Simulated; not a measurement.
# K2OsCl6, PBE: a self-consistent calculation at fixed positions

Program: an electronic-structure code (development build), plane waves with its own PAW datasets. The cell is strained, with displaced atoms. It was generated, and needn't be a real material.

## Input

Lengths are in Å, energies in eV and positions fractional. Keys for the starting density, mixing and convergence are left out.

```yaml
crystal:
  lattice:
    - [0.053984, 4.880217, 4.842627]
    - [4.952852, 0.01766, 4.878952]
    - [4.926758, 4.890447, 0.043754]
  atoms:
    - { symbol: K, position: [0.245087, 0.253358, 0.21526] }
    - { symbol: K, position: [0.767965, 0.73833, 0.721561] }
    - { symbol: Os, position: [0.997892, 0.997093, 0.985569] }
    - { symbol: Cl, position: [0.771425, 0.241761, 0.264496] }
    - { symbol: Cl, position: [0.23265, 0.7614, 0.235976] }
    - { symbol: Cl, position: [0.293797, 0.724073, 0.757755] }
    - { symbol: Cl, position: [0.725544, 0.253742, 0.766733] }
    - { symbol: Cl, position: [0.300859, 0.217648, 0.722409] }
    - { symbol: Cl, position: [0.754201, 0.777604, 0.233791] }
kpoints:
  mp_grid: { grid: [3, 3, 3], shift: [0.0, 0.5, 0.5] }
magnetization:
  spin_polarized: false
scf:
  occupations: { method: fermi_dirac, width: 0.0334 }
  lower_state_search: "off"
hamiltonian:
  pseudopotentials: { kind: paw }
  xc: pbe
basis:
  ecutwfc: 420
```

## Result

- Free energy: -20946.2915 eV per cell, -2327.3657 eV per atom (its zero depends on the PAW datasets)
- Energy extrapolated to zero smearing: -20946.2703 eV per cell
- Valence electrons: 76
- k-points at the start of the run: 14
- Spin: not polarised

Electrons near each atom are the smooth valence density's integral over a sphere (radii in Å: K 1.40, Os 1.40, Cl 1.28). The spheres may overlap, only waves up to 11 Å⁻¹ are summed, and the values aren't ionic charges.

| Atom | Electrons |
|---|---|
| K 1 | 7.80 |
| K 2 | 7.80 |
| Os 3 | 14.62 |
| Cl 4 | 6.16 |
| Cl 5 | 6.23 |
| Cl 6 | 6.18 |
| Cl 7 | 6.21 |
| Cl 8 | 6.17 |
| Cl 9 | 6.29 |

Long-wave Fourier components of the smooth valence density, as the integral over the cell of the density times exp(-iG·r), in electrons:

| h k l | d, Å | Re | Im |
|---|---|---|---|
| 1 1 1 | 5.674 | 14.0 | 1.42 |
| 0 1 0 | 5.647 | 14.4 | 0.12 |
| 0 0 1 | 5.607 | 13.9 | 1.21 |
| 1 0 0 | 5.591 | 11.5 | 0.49 |
| 0 1 1 | 4.912 | 9.43 | -1.11 |
| 1 0 1 | 4.876 | 9.38 | -5.51 |
| 1 1 0 | 4.838 | 9.62 | 2.15 |
| 1 2 1 | 3.476 | 13.0 | 4.61 |
| 1 1 2 | 3.471 | 12.2 | 8.81 |
| 1 -1 0 | 3.451 | 12.9 | -1.18 |
| 2 1 1 | 3.437 | 12.4 | -0.10 |
| 0 1 -1 | 3.432 | 12.8 | 0.10 |
| 1 0 -1 | 3.419 | 13.0 | 1.31 |
| 1 2 2 | 2.975 | 12.2 | 2.35 |

This state isn't known to be the ground state.
